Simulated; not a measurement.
# HgSm, PBE: a self-consistent calculation at fixed positions

Program: an electronic-structure code (development build), plane waves with its own PAW datasets. The cell is a known structure type with other elements put in, at an estimated volume. It was generated, and needn't be a real material.

## Input

Lengths are in Å, energies in eV and positions fractional. Keys for the starting density, mixing and convergence are left out.

```yaml
crystal:
  lattice:
    - [3.734939, 0.0, 0.0]
    - [0.0, 3.734939, 0.0]
    - [0.0, 0.0, 3.734939]
  atoms:
    - { symbol: Hg, position: [0.0, 0.0, 0.0] }
    - { symbol: Sm, position: [0.5, 0.5, 0.5] }
kpoints:
  mp_grid: { grid: [5, 5, 5], shift: [0.0, 0.0, 0.0] }
magnetization:
  spin_polarized: false
scf:
  occupations: { method: fermi_dirac }
  lower_state_search: "off"
hamiltonian:
  pseudopotentials: { kind: paw }
  xc: pbe
basis:
  ecutwfc: 420
```

## Result

- Free energy: -22054.5224 eV per cell, -11027.2612 eV per atom (its zero depends on the PAW datasets)
- Energy extrapolated to zero smearing: -22054.1336 eV per cell
- Valence electrons: 36
- k-points at the start of the run: 10
- Spin: not polarised

Electrons near each atom are the smooth valence density's integral over a sphere (radii in Å: Hg 1.40, Sm 1.40). The spheres may overlap, only waves up to 11 Å⁻¹ are summed, and the values aren't ionic charges.

| Atom | Electrons |
|---|---|
| Hg 1 | 18.70 |
| Sm 2 | 13.72 |

Long-wave Fourier components of the smooth valence density, as its integral over the cell times exp(-iG·r), in electrons:

| h k l | d, Å | Re | Im |
|---|---|---|---|
| 0 0 1 | 3.735 | 4.22 | 0.00 |
| 0 1 0 | 3.735 | 4.22 | 0.00 |
| 1 0 0 | 3.735 | 4.22 | 0.00 |
| 0 1 1 | 2.641 | 18.7 | 0.00 |
| 0 1 -1 | 2.641 | 18.7 | 0.00 |
| 1 0 1 | 2.641 | 18.7 | 0.00 |
| 1 0 -1 | 2.641 | 18.7 | 0.00 |
| 1 1 0 | 2.641 | 18.7 | 0.00 |
| 1 -1 0 | 2.641 | 18.7 | 0.00 |
| 1 1 1 | 2.156 | 2.69 | 0.00 |
| 1 1 -1 | 2.156 | 2.69 | 0.00 |
| 1 -1 1 | 2.156 | 2.69 | 0.00 |
| 1 -1 -1 | 2.156 | 2.69 | 0.00 |
| 0 0 2 | 1.867 | 11.4 | 0.00 |

This state isn't known to be the ground state.
